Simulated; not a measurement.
# Mn2O6Pb2, PBE +U: a self-consistent calculation at fixed positions

Program: an electronic-structure code (development build), plane waves with its own PAW datasets. The cell is a known structure type with other elements put in, at an estimated volume. It was generated, and needn't be a real material.

## Input

Lengths are in Å, energies in eV and positions fractional. Keys for the starting density, mixing and convergence are left out.

```yaml
crystal:
  lattice:
    - [0.0, 3.85394076, 3.85394076]
    - [3.85394076, 0.0, 3.85394076]
    - [3.85394076, 3.85394076, 0.0]
  atoms:
    - { symbol: Mn, position: [0.0, 0.0, 0.0], spin: -0.64 }
    - { symbol: Mn, position: [0.5, 0.5, 0.5], spin: -0.64 }
    - { symbol: O, position: [0.75, 0.25, 0.25] }
    - { symbol: O, position: [0.25, 0.75, 0.75] }
    - { symbol: O, position: [0.25, 0.75, 0.25] }
    - { symbol: O, position: [0.75, 0.25, 0.75] }
    - { symbol: O, position: [0.25, 0.25, 0.75] }
    - { symbol: O, position: [0.75, 0.75, 0.25] }
    - { symbol: Pb, position: [0.25, 0.25, 0.25] }
    - { symbol: Pb, position: [0.75, 0.75, 0.75] }
kpoints:
  mp_grid: { grid: [4, 4, 4], shift: [0.0, 0.0, 0.0] }
magnetization:
  spin_polarized: true
scf:
  occupations: { method: fermi_dirac, width: 0.0143 }
  lower_state_search: "off"
hamiltonian:
  pseudopotentials: { kind: paw }
  xc: pbe
  hubbard:
    projectors: all-electron-ortho-atomic
    sites: [{ species: Mn, l: d, u_eff: 3.52 }]
basis:
  ecutwfc: 420
```

## Result

- Free energy: -35009.1260 eV per cell, -3500.9126 eV per atom (its zero depends on the PAW datasets)
- Valence electrons: 94
- Spin: collinear
- Total spin moment of the cell: about -6.1 μB

Electrons near each atom are the smooth valence density's integral over a sphere (radii in Å: Mn 1.40, O 0.95, Pb 1.40). The spheres may overlap, only waves up to 11 Å⁻¹ are summed, and the values aren't ionic charges. The spin moments are the program's own, from other spheres that don't overlap.

| Atom | Electrons | Spin moment, μB |
|---|---|---|
| Mn 1 | 15.49 | -2.90 |
| Mn 2 | 15.49 | -2.90 |
| O 3 | 5.68 | 0.09 |
| O 4 | 5.68 | 0.09 |
| O 5 | 5.68 | 0.09 |
| O 6 | 5.68 | 0.09 |
| O 7 | 5.68 | 0.09 |
| O 8 | 5.68 | 0.09 |
| Pb 9 | 11.80 | 0.02 |
| Pb 10 | 11.80 | 0.02 |

Long-wave Fourier components of the smooth valence density, as the integral over the cell of the density times exp(-iG·r), in electrons:

| h k l | d, Å | Re | Im |
|---|---|---|---|
| 0 1 1 | 3.854 | 14.8 | 0.00 |
| 1 0 1 | 3.854 | 14.8 | 0.00 |
| 1 1 0 | 3.854 | 14.8 | 0.00 |
| 0 1 -1 | 2.725 | 24.1 | 0.00 |
| 1 0 -1 | 2.725 | 24.1 | 0.00 |
| 1 1 2 | 2.725 | 24.1 | 0.00 |
| 1 2 1 | 2.725 | 24.1 | 0.00 |
| 1 -1 0 | 2.725 | 24.1 | 0.00 |
| 2 1 1 | 2.725 | 24.1 | 0.00 |
| 0 0 2 | 2.225 | -14.5 | 0.00 |
| 0 2 0 | 2.225 | -14.5 | 0.00 |
| 2 0 0 | 2.225 | -14.5 | 0.00 |
| 2 2 2 | 2.225 | -14.5 | 0.00 |
| 0 2 2 | 1.927 | 39.5 | 0.00 |

This state isn't known to be the ground state.
